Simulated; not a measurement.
# Ge2Ir2Se, r2SCAN with spin-orbit coupling: a self-consistent calculation at fixed positions

Program: an electronic-structure code (development build), plane waves with its own PAW datasets. The cell is a known structure type with other elements put in, at an estimated volume. It was generated, and needn't be a real material.

## Input

Lengths are in Å, energies in eV and positions fractional. Keys for the starting density, mixing and convergence are left out.

```yaml
crystal:
  lattice:
    - [0.0, 4.234007, 0.0]
    - [4.234007, 0.0, 0.0]
    - [2.117004, 2.117004, -4.937502]
  atoms:
    - { symbol: Ge, position: [0.38, 0.38, 0.24] }
    - { symbol: Ge, position: [0.62, 0.62, 0.76] }
    - { symbol: Ir, position: [0.75, 0.25, 0.5] }
    - { symbol: Ir, position: [0.25, 0.75, 0.5] }
    - { symbol: Se, position: [0.0, 0.0, 0.0] }
kpoints:
  mp_grid: { grid: [5, 5, 4], shift: [0.5, 0.5, 0.0] }
magnetization:
  noncollinear: true
  spin_orbit: true
scf:
  occupations: { method: fermi_dirac, width: 0.0413 }
hamiltonian:
  pseudopotentials: { kind: paw_fr }
  xc: r2scan
basis:
  ecutwfc: 500
```

## Result

- Free energy: -37922.3373 eV per cell, -7584.4675 eV per atom (its zero depends on the PAW datasets)
- Energy extrapolated to zero smearing: -37922.3319 eV per cell
- Valence electrons: 78
- k-points at the start of the run: 33
- Spin: spinor wavefunctions, with every site's spin moment under 0.01 μB

Electrons near each atom are the smooth valence density's integral over a sphere (radii in Å: Ge 1.40, Ir 1.40, Se 1.40). The spheres may overlap, only waves up to 11 Å⁻¹ are summed, and the values aren't ionic charges.

| Atom | Electrons |
|---|---|
| Ge 1 | 13.40 |
| Ge 2 | 13.40 |
| Ir 3 | 16.07 |
| Ir 4 | 16.07 |
| Se 5 | 14.74 |

Long-wave Fourier components of the smooth valence density, as its integral over the cell times exp(-iG·r), in electrons:

| h k l | d, Å | Re | Im |
|---|---|---|---|
| 0 0 1 | 4.938 | -12.4 | 0.00 |
| 0 1 0 | 3.891 | -3.50 | 0.00 |
| 1 0 0 | 3.891 | -3.50 | 0.00 |
| 0 1 1 | 3.891 | -3.50 | 0.00 |
| 1 0 1 | 3.891 | -3.50 | 0.00 |
| 1 1 1 | 2.994 | 10.1 | 0.00 |
| 1 -1 0 | 2.994 | 10.1 | 0.00 |
| 0 1 2 | 2.599 | 21.1 | 0.00 |
| 0 1 -1 | 2.599 | 21.1 | 0.00 |
| 1 0 2 | 2.599 | 21.1 | 0.00 |
| 1 0 -1 | 2.599 | 21.1 | 0.00 |
| 1 1 0 | 2.560 | 27.5 | 0.00 |
| 1 -1 1 | 2.560 | 27.4 | 0.00 |
| 1 -1 -1 | 2.560 | 27.4 | 0.00 |

This state isn't known to be the ground state.
